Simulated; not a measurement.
# Na2C2, PBE: a self-consistent calculation at fixed positions

Program: an electronic-structure code (development build), plane waves with its own PAW datasets. The cell is strained, with displaced atoms. It was generated, and needn't be a real material.

## Input

Lengths are in Å, energies in eV and positions fractional. Keys for the starting density, mixing and convergence are left out.

```yaml
crystal:
  lattice:
    - [-2.057299, 3.29733, 2.775448]
    - [4.223271, 0.014188, 0.067664]
    - [2.078976, 3.098094, -2.521826]
  atoms:
    - { symbol: Na, position: [0.257234, 0.992963, 0.24906] }
    - { symbol: Na, position: [0.762987, 0.000333, 0.755387] }
    - { symbol: C, position: [0.394654, 0.406974, 0.600457] }
    - { symbol: C, position: [0.63518, 0.606512, 0.372466] }
kpoints:
  mp_grid: { grid: [4, 5, 5], shift: [0.0, 0.5, 0.0] }
magnetization:
  spin_polarized: false
scf:
  occupations: { method: fermi_dirac }
  lower_state_search: "off"
hamiltonian:
  pseudopotentials: { kind: paw }
  xc: pbe
basis:
  ecutwfc: 420
```

## Result

- Free energy: -3473.7825 eV per cell, -868.4456 eV per atom (its zero depends on the PAW datasets)
- Energy extrapolated to zero smearing: -3473.7825 eV per cell
- Valence electrons: 26
- k-points at the start of the run: 51
- Spin: not polarised

Electrons near each atom are the smooth valence density's integral over a sphere (radii in Å: Na 1.40, C 1.06). The spheres may overlap, only waves up to 11 Å⁻¹ are summed, and the values aren't ionic charges.

| Atom | Electrons |
|---|---|
| Na 1 | 8.30 |
| Na 2 | 8.31 |
| C 3 | 4.17 |
| C 4 | 4.17 |

Long-wave Fourier components of the smooth valence density, as its integral over the cell times exp(-iG·r), in electrons:

| h k l | d, Å | Re | Im |
|---|---|---|---|
| 1 0 0 | 4.269 | -4.28 | 0.41 |
| 0 0 1 | 3.949 | -4.21 | -0.39 |
| 0 1 1 | 3.529 | 6.28 | 0.25 |
| 1 -1 0 | 3.513 | 5.55 | -0.28 |
| 0 1 0 | 3.367 | 9.62 | 0.48 |
| 1 -1 -1 | 3.264 | 10.4 | -0.52 |
| 1 0 1 | 3.190 | -8.43 | 1.01 |
| 1 0 -1 | 2.675 | 13.0 | -0.68 |
| 1 1 1 | 2.380 | -14.5 | 0.81 |
| 2 -1 0 | 2.334 | -13.7 | 2.04 |
| 1 -1 1 | 2.256 | -14.1 | 1.05 |
| 0 1 2 | 2.232 | -13.5 | -0.18 |
| 1 1 0 | 2.208 | 0.95 | -0.09 |
| 2 -1 -1 | 2.146 | -0.14 | 0.02 |

This state isn't known to be the ground state.
